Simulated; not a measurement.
# V6Pd2, PBE: a self-consistent calculation at fixed positions

Program: an electronic-structure code (development build), plane waves with its own PAW datasets. The cell is a crystal's, with a point defect. It was generated, and needn't be a real material.

## Input

Lengths are in Å, energies in eV and positions fractional. Keys for the starting density, mixing and convergence are left out.

```yaml
crystal:
  lattice:
    - [4.84616, -0.002011, -0.003195]
    - [-0.002011, 4.849938, -0.005105]
    - [-0.003195, -0.005105, 4.844392]
  atoms:
    - { symbol: V, position: [0.248998, 0.987531, 0.501426] }
    - { symbol: V, position: [0.490148, 0.732207, 0.97904] }
    - { symbol: V, position: [0.739958, 0.98911, 0.502088] }
    - { symbol: V, position: [0.47325, 0.252436, 0.995279] }
    - { symbol: Pd, position: [0.040773, 0.503746, 0.758275] }
    - { symbol: V, position: [0.011763, 0.524205, 0.246674] }
    - { symbol: Pd, position: [0.034047, 0.969145, 0.9919] }
    - { symbol: V, position: [0.471271, 0.532955, 0.529653] }
kpoints:
  mp_grid: { grid: [4, 4, 4], shift: [0.0, 0.5, 0.0] }
magnetization:
  spin_polarized: false
scf:
  occupations: { method: fermi_dirac }
  lower_state_search: "off"
hamiltonian:
  pseudopotentials: { kind: paw }
  xc: pbe
basis:
  ecutwfc: 420
```

## Result

- Free energy: -31419.3938 eV per cell, -3927.4242 eV per atom (its zero depends on the PAW datasets)
- Energy extrapolated to zero smearing: -31419.2333 eV per cell
- Valence electrons: 114
- k-points at the start of the run: 32
- Spin: not polarised

Electrons near each atom are the smooth valence density's integral over a sphere (radii in Å: V 1.40, Pd 1.40). The spheres may overlap, only waves up to 11 Å⁻¹ are summed, and the values aren't ionic charges.

| Atom | Electrons |
|---|---|
| V 1 | 12.50 |
| V 2 | 12.57 |
| V 3 | 12.29 |
| V 4 | 12.37 |
| Pd 5 | 17.73 |
| V 6 | 12.40 |
| Pd 7 | 17.68 |
| V 8 | 12.62 |

Long-wave Fourier components of the smooth valence density, as the integral over the cell of the density times exp(-iG·r), in electrons:

| h k l | d, Å | Re | Im |
|---|---|---|---|
| 0 1 0 | 4.850 | -1.34 | 8.66 |
| 1 0 0 | 4.846 | 7.34 | -12.3 |
| 0 0 1 | 4.844 | 5.34 | 9.00 |
| 0 1 -1 | 3.431 | 1.38 | 3.84 |
| 1 -1 0 | 3.429 | 0.18 | 0.82 |
| 1 0 -1 | 3.428 | 1.56 | -4.08 |
| 1 1 0 | 3.427 | 0.54 | 5.04 |
| 1 0 1 | 3.424 | 7.71 | -2.63 |
| 0 1 1 | 3.424 | 0.73 | -5.55 |
| 1 1 -1 | 2.801 | 3.43 | 0.97 |
| 1 -1 1 | 2.800 | 0.20 | -7.94 |
| 1 -1 -1 | 2.798 | 8.89 | -6.29 |
| 1 1 1 | 2.794 | 2.64 | -0.35 |
| 0 2 0 | 2.425 | 31.3 | -1.03 |

This state isn't known to be the ground state.
